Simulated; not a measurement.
# NiSbMn, a composed functional: a self-consistent calculation at fixed positions

Program: an electronic-structure code (development build), plane waves with its own PAW datasets. The cell is strained, with displaced atoms. It was generated, and needn't be a real material.

## Input

Lengths are in Å, energies in eV and positions fractional. Keys for the starting density, mixing and convergence are left out.

```yaml
crystal:
  lattice:
    - [-0.051098, 2.798707, 2.758103]
    - [2.813751, -0.068163, 2.775168]
    - [2.874304, 2.876325, -0.128716]
  atoms:
    - { symbol: Ni, position: [0.495414, 0.497203, 0.494216] }
    - { symbol: Sb, position: [0.01397, 0.990454, 0.986241] }
    - { symbol: Mn, position: [0.254869, 0.24329, 0.239239] }
kpoints:
  mp_grid: { grid: [4, 4, 3], shift: [0, 0, 0] }
magnetization:
  spin_polarized: false
scf:
  occupations: { method: fermi_dirac }
hamiltonian:
  pseudopotentials: { kind: paw }
  xc: { exchange: pbesol, correlation: pbesol, exx: { coeff: 0.133 } }
basis:
  ecutwfc: 420
```

## Result

The hybrid ran on the mesh above. Its free energy and density were then corrected to a 6×5×5 mesh, by adding the change that a PBEsol run showed between the two meshes.

- Free energy: -16101.4473 eV per cell, -5367.1491 eV per atom (its zero depends on the PAW datasets)
- Valence electrons: 48
- k-points at the start of the run: 26
- Spin: not polarised

Electrons near each atom are the smooth valence density's integral over a sphere (radii in Å: Ni 1.38, Sb 1.40, Mn 1.40). The spheres may overlap, only waves up to 11 Å⁻¹ are summed, and the values aren't ionic charges.

| Atom | Electrons |
|---|---|
| Ni 1 | 17.69 |
| Sb 2 | 13.42 |
| Mn 3 | 15.13 |

Long-wave Fourier components of the smooth valence density, as its integral over the cell times exp(-iG·r), in electrons:

| h k l | d, Å | Re | Im |
|---|---|---|---|
| 0 0 1 | 3.402 | -3.89 | -10.9 |
| 0 1 0 | 3.307 | -4.21 | -10.7 |
| 1 0 0 | 3.281 | -5.02 | -12.2 |
| 1 1 1 | 3.202 | -5.53 | 10.2 |
| 1 0 1 | 2.869 | 11.7 | 0.47 |
| 0 1 1 | 2.868 | 11.6 | 0.84 |
| 1 1 0 | 2.827 | 11.6 | 0.26 |
| 0 1 -1 | 2.067 | 24.6 | -0.56 |
| 1 0 -1 | 2.054 | 24.3 | -1.88 |
| 1 1 2 | 2.030 | 23.9 | 3.23 |
| 1 -1 0 | 2.026 | 24.0 | -1.31 |
| 1 2 1 | 1.975 | 23.3 | 2.61 |
| 2 1 1 | 1.964 | 23.3 | 1.34 |
| 1 0 2 | 1.760 | -5.05 | 5.83 |

This state isn't known to be the ground state.
